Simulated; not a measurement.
# Bi2Mg2K, PBE: a self-consistent calculation at fixed positions

Program: an electronic-structure code (development build), plane waves with its own PAW datasets. The cell is a known structure type with other elements put in, then strained and with its atoms displaced. It was generated, and needn't be a real material.

## Input

Lengths are in Å, energies in eV and positions fractional. Keys for the starting density, mixing and convergence are left out.

```yaml
crystal:
  lattice:
    - [2.393405, 4.279796, -0.006755]
    - [-2.261657, 4.203732, 0.031651]
    - [-0.064958, 0.024311, 8.094487]
  atoms:
    - { symbol: Bi, position: [0.311288, 0.344191, 0.264022] }
    - { symbol: Bi, position: [0.646298, 0.682343, 0.74542] }
    - { symbol: Mg, position: [0.326055, 0.340591, 0.624374] }
    - { symbol: Mg, position: [0.70118, 0.643188, 0.378228] }
    - { symbol: K, position: [0.98986, 0.010021, 0.000735] }
kpoints:
  mp_grid: { grid: [4, 5, 3], shift: [0.5, 0.0, 0.0] }
magnetization:
  spin_polarized: false
scf:
  occupations: { method: fermi_dirac }
  lower_state_search: "off"
hamiltonian:
  pseudopotentials: { kind: paw }
  xc: pbe
basis:
  ecutwfc: 420
```

## Result

- Free energy: -30179.7003 eV per cell, -6035.9401 eV per atom (its zero depends on the PAW datasets)
- Energy extrapolated to zero smearing: -30179.6460 eV per cell
- Valence electrons: 59
- k-points at the start of the run: 30
- Spin: not polarised

Electrons near each atom are the smooth valence density's integral over a sphere (radii in Å: Bi 1.40, Mg 1.40, K 1.40). The spheres may overlap, only waves up to 11 Å⁻¹ are summed, and the values aren't ionic charges.

| Atom | Electrons |
|---|---|
| Bi 1 | 13.00 |
| Bi 2 | 12.98 |
| Mg 3 | 8.90 |
| Mg 4 | 8.91 |
| K 5 | 7.87 |

Long-wave Fourier components of the smooth valence density, as its integral over the cell times exp(-iG·r), in electrons:

| h k l | d, Å | Re | Im |
|---|---|---|---|
| 0 0 1 | 8.094 | -6.87 | 0.12 |
| 1 1 0 | 4.240 | -13.2 | -0.24 |
| 1 0 0 | 4.135 | -10.1 | -0.46 |
| 0 0 2 | 4.047 | -13.8 | 1.15 |
| 0 1 0 | 4.025 | -13.0 | -0.03 |
| 1 1 1 | 3.766 | 20.1 | 0.48 |
| 1 1 -1 | 3.746 | 4.94 | -1.65 |
| 1 0 -1 | 3.700 | 17.3 | 3.68 |
| 1 0 1 | 3.665 | 3.88 | -2.64 |
| 0 1 1 | 3.629 | 4.89 | 2.06 |
| 0 1 -1 | 3.580 | 20.4 | -1.40 |
| 1 1 2 | 2.937 | 23.0 | -0.71 |
| 1 1 -2 | 2.918 | 2.23 | 1.29 |
| 1 0 -2 | 2.909 | 23.4 | 0.57 |

This state isn't known to be the ground state.
